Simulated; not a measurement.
# ZrS, PBE: a self-consistent calculation at fixed positions

Program: an electronic-structure code (development build), plane waves with its own PAW datasets. The cell is a known structure type with other elements put in, at an estimated volume. It was generated, and needn't be a real material.

## Input

Lengths are in Å, energies in eV and positions fractional. Keys for the starting density, mixing and convergence are left out.

```yaml
crystal:
  lattice:
    - [0.0, 2.669242, 2.669242]
    - [2.669242, 0.0, 2.669242]
    - [2.669242, 2.669242, 0.0]
  atoms:
    - { symbol: Zr, position: [0.0, 0.0, 0.0] }
    - { symbol: S, position: [0.5, 0.5, 0.5] }
kpoints:
  mp_grid: { grid: [6, 6, 6], shift: [0.0, 0.0, 0.0] }
magnetization:
  spin_polarized: false
scf:
  occupations: { method: cold, width: 0.0705 }
  lower_state_search: "off"
hamiltonian:
  pseudopotentials: { kind: paw }
  xc: pbe
basis:
  ecutwfc: 420
```

## Result

- Free energy: -5088.5869 eV per cell, -2544.2934 eV per atom (its zero depends on the PAW datasets)
- Energy extrapolated to zero smearing: -5088.5855 eV per cell
- Valence electrons: 18
- k-points at the start of the run: 16
- Spin: not polarised

Electrons near each atom are the smooth valence density's integral over a sphere (radii in Å: Zr 1.40, S 1.32). The spheres may overlap, only waves up to 11 Å⁻¹ are summed, and the values aren't ionic charges.

| Atom | Electrons |
|---|---|
| Zr 1 | 10.03 |
| S 2 | 5.57 |

Long-wave Fourier components of the smooth valence density, as its integral over the cell times exp(-iG·r), in electrons:

| h k l | d, Å | Re | Im |
|---|---|---|---|
| 0 0 1 | 3.082 | 3.33 | 0.00 |
| 0 1 0 | 3.082 | 3.33 | 0.00 |
| 1 0 0 | 3.082 | 3.33 | 0.00 |
| 1 1 1 | 3.082 | 3.33 | 0.00 |
| 0 1 1 | 2.669 | 7.15 | 0.00 |
| 1 0 1 | 2.669 | 7.15 | 0.00 |
| 1 1 0 | 2.669 | 7.15 | 0.00 |
| 0 1 -1 | 1.887 | 3.40 | 0.00 |
| 1 0 -1 | 1.887 | 3.40 | 0.00 |
| 1 1 2 | 1.887 | 3.40 | 0.00 |
| 1 2 1 | 1.887 | 3.40 | 0.00 |
| 1 -1 0 | 1.887 | 3.40 | 0.00 |
| 2 1 1 | 1.887 | 3.40 | 0.00 |
| 1 1 -1 | 1.610 | 1.74 | 0.00 |

This state isn't known to be the ground state.
